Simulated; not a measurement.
# Zn3Cd, PBE: a self-consistent calculation at fixed positions

Program: an electronic-structure code (development build), plane waves with its own PAW datasets. The cell is a crystal's, with a point defect. It was generated, and needn't be a real material.

## Input

Lengths are in Å, energies in eV and positions fractional. Keys for the starting density, mixing and convergence are left out.

```yaml
crystal:
  lattice:
    - [4.755641, 2.630431, -0.128816]
    - [-1.630072, 2.708128, -0.023771]
    - [1.477494, 2.575463, 5.277524]
  atoms:
    - { symbol: Zn, position: [0.061778, 0.446036, 0.214394] }
    - { symbol: Zn, position: [0.523343, 0.908124, 0.255848] }
    - { symbol: Zn, position: [0.517732, 0.086336, 0.755974] }
    - { symbol: Cd, position: [0.944577, 0.600658, 0.734349] }
kpoints:
  mp_grid: { grid: [4, 6, 4], shift: [0.0, 0.0, 0.5] }
magnetization:
  spin_polarized: false
scf:
  occupations: { method: fermi_dirac }
  lower_state_search: "off"
hamiltonian:
  pseudopotentials: { kind: paw }
  xc: pbe
basis:
  ecutwfc: 420
```

## Result

- Free energy: -18210.3894 eV per cell, -4552.5973 eV per atom (its zero depends on the PAW datasets)
- Energy extrapolated to zero smearing: -18210.3623 eV per cell
- Valence electrons: 56
- k-points at the start of the run: 48
- Spin: not polarised

Electrons near each atom are the smooth valence density's integral over a sphere (radii in Å: Zn 1.40, Cd 1.40). The spheres may overlap, only waves up to 11 Å⁻¹ are summed, and the values aren't ionic charges.

| Atom | Electrons |
|---|---|
| Zn 1 | 10.91 |
| Zn 2 | 10.91 |
| Zn 3 | 10.98 |
| Cd 4 | 18.64 |

Long-wave Fourier components of the smooth valence density, as its integral over the cell times exp(-iG·r), in electrons:

| h k l | d, Å | Re | Im |
|---|---|---|---|
| 0 0 1 | 5.349 | 0.64 | 7.02 |
| 1 0 0 | 4.933 | 5.06 | 4.55 |
| 1 0 1 | 4.751 | -8.56 | 5.02 |
| 1 0 -1 | 3.046 | 7.94 | -6.19 |
| 0 1 0 | 3.042 | -4.57 | 5.45 |
| 0 1 1 | 3.016 | -2.40 | -4.65 |
| 1 0 2 | 2.918 | -3.33 | -10.7 |
| 1 -1 0 | 2.775 | -26.4 | -3.24 |
| 2 0 1 | 2.713 | -13.6 | 2.13 |
| 1 1 1 | 2.687 | -11.7 | -3.20 |
| 0 0 2 | 2.675 | -34.8 | -4.65 |
| 1 -1 -1 | 2.473 | -23.1 | 3.88 |
| 2 0 0 | 2.467 | 28.5 | -1.63 |
| 1 -1 1 | 2.453 | 21.6 | -0.37 |

This state isn't known to be the ground state.
